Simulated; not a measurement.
# C2AuRb2, a composed functional: a self-consistent calculation at fixed positions

Program: an electronic-structure code (development build), plane waves with its own PAW datasets. The cell is a known structure type with other elements put in, at an estimated volume, with no exact symmetry. It was generated, and needn't be a real material.

## Input

Lengths are in Å, energies in eV and positions fractional. Keys for the starting density, mixing and convergence are left out.

```yaml
crystal:
  lattice:
    - [5.9121216, 0.20678122, 0.13579933]
    - [-2.77698308, 4.69977411, -0.05697473]
    - [0.13214974, 0.01227616, 5.30866603]
  atoms:
    - { symbol: C, position: [0.988255, 0.986156, 0.362886] }
    - { symbol: C, position: [0.001434, 0.989342, 0.60731] }
    - { symbol: Au, position: [0.977235, 0.982269, 0.978737] }
    - { symbol: Rb, position: [0.334658, 0.682328, 0.288184] }
    - { symbol: Rb, position: [0.697706, 0.335346, 0.724506] }
kpoints:
  mp_grid: { grid: [4, 4, 4], shift: [0.5, 0.0, 0.5] }
magnetization:
  spin_polarized: true
scf:
  occupations: { method: fermi_dirac }
hamiltonian:
  pseudopotentials: { kind: paw }
  xc:
    exchange: { pbe: { weight: 1.0, kappa: 0.884, mu: 0.172 } }
    correlation: { pbe: 1.0 }
basis:
  ecutwfc: 420
```

## Result

- Free energy: -20050.9383 eV per cell, -4010.1877 eV per atom (its zero depends on the PAW datasets)
- Energy extrapolated to zero smearing: -20050.8979 eV per cell
- Valence electrons: 45
- k-points at the start of the run: 32
- Spin: collinear, with every site's spin moment under 0.01 μB

Electrons near each atom are the smooth valence density's integral over a sphere (radii in Å: C 1.06, Au 1.40, Rb 1.40). The spheres may overlap, only waves up to 11 Å⁻¹ are summed, and the values aren't ionic charges.

| Atom | Electrons |
|---|---|
| C 1 | 4.15 |
| C 2 | 4.21 |
| Au 3 | 18.10 |
| Rb 4 | 7.46 |
| Rb 5 | 7.46 |

Long-wave Fourier components of the smooth valence density, as its integral over the cell times exp(-iG·r), in electrons:

| h k l | d, Å | Re | Im |
|---|---|---|---|
| 0 0 1 | 5.304 | 8.53 | 1.81 |
| 1 0 0 | 5.191 | 17.3 | 3.07 |
| 1 -1 0 | 4.868 | 14.5 | 0.57 |
| 0 1 0 | 4.794 | 16.3 | 2.58 |
| 1 0 1 | 3.793 | 0.81 | 4.50 |
| 1 -1 1 | 3.657 | 18.7 | 1.25 |
| 1 0 -1 | 3.633 | 19.3 | -0.21 |
| 0 1 1 | 3.560 | 18.7 | 1.65 |
| 0 1 -1 | 3.553 | 1.46 | -0.11 |
| 1 -1 -1 | 3.520 | 2.61 | -0.74 |
| 2 -1 0 | 2.948 | 23.5 | 0.77 |
| 1 1 0 | 2.898 | 23.1 | 2.07 |
| 1 -2 0 | 2.728 | 21.7 | -1.27 |
| 0 0 2 | 2.652 | 3.76 | 3.31 |

This state isn't known to be the ground state.
